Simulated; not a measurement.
# S2NaCr, HSE06: a self-consistent calculation at fixed positions

Program: an electronic-structure code (development build), plane waves with its own PAW datasets. The cell matches entry 1539842 of the Crystallography Open Database, at 0.976 times its volume per atom.

## Input

Lengths are in Å, energies in eV and positions fractional. Keys for the starting density, mixing and convergence are left out.

```yaml
crystal:
  lattice:
    - [1.74084147, 1.00507556, 6.47070277]
    - [-1.74084147, 1.00507556, 6.47070277]
    - [0.0, -2.01015113, 6.47070277]
  atoms:
    - { symbol: S, position: [0.264, 0.264, 0.264] }
    - { symbol: S, position: [0.736, 0.736, 0.736] }
    - { symbol: Na, position: [0.5, 0.5, 0.5] }
    - { symbol: Cr, position: [0.0, 0.0, 0.0], spin: 3.0 }
kpoints:
  mp_grid: { grid: [6, 6, 6], shift: [0, 0, 0] }
magnetization:
  spin_polarized: true
scf:
  occupations: { method: fermi_dirac }
hamiltonian:
  pseudopotentials: { kind: paw }
  xc: hse06
basis:
  ecutwfc: 420
```

## Result

- Free energy: -6673.1113 eV per cell, -1668.2778 eV per atom (its zero depends on the PAW datasets)
- Energy extrapolated to zero smearing: -6673.1113 eV per cell
- Valence electrons: 35
- k-points at the start of the run: 32
- Spin: collinear
- Total spin moment of the cell: about 3.0 μB

Electrons near each atom are the smooth valence density's integral over a sphere (radii in Å: S 1.32, Na 1.40, Cr 1.40). The spheres may overlap, only waves up to 11 Å⁻¹ are summed, and the values aren't ionic charges. The spin moments are the program's own, from other spheres that don't overlap.

| Atom | Electrons | Spin moment, μB |
|---|---|---|
| S 1 | 5.50 | -0.07 |
| S 2 | 5.50 | -0.07 |
| Na 3 | 8.38 | 0.00 |
| Cr 4 | 13.33 | 2.85 |

Long-wave Fourier components of the smooth valence density, as its integral over the cell times exp(-iG·r), in electrons:

| h k l | d, Å | Re | Im |
|---|---|---|---|
| 1 1 1 | 6.471 | 7.03 | 0.00 |
| 2 2 2 | 3.235 | 11.4 | 0.00 |
| 0 0 1 | 2.979 | 2.17 | 0.00 |
| 0 1 0 | 2.979 | 2.17 | 0.00 |
| 1 0 0 | 2.979 | 2.17 | 0.00 |
| 1 1 0 | 2.880 | 10.7 | 0.00 |
| 0 1 1 | 2.880 | 10.7 | 0.00 |
| 1 0 1 | 2.880 | 10.7 | 0.00 |
| 1 2 1 | 2.561 | 18.1 | 0.00 |
| 1 1 2 | 2.561 | 18.1 | 0.00 |
| 2 1 1 | 2.561 | 18.1 | 0.00 |
| 1 2 2 | 2.381 | 0.51 | 0.00 |
| 2 2 1 | 2.381 | 0.51 | 0.00 |
| 2 1 2 | 2.381 | 0.51 | 0.00 |

This state isn't known to be the ground state. A hybrid can settle in a wrong state on a partly filled d or f shell, so these values are doubtful.
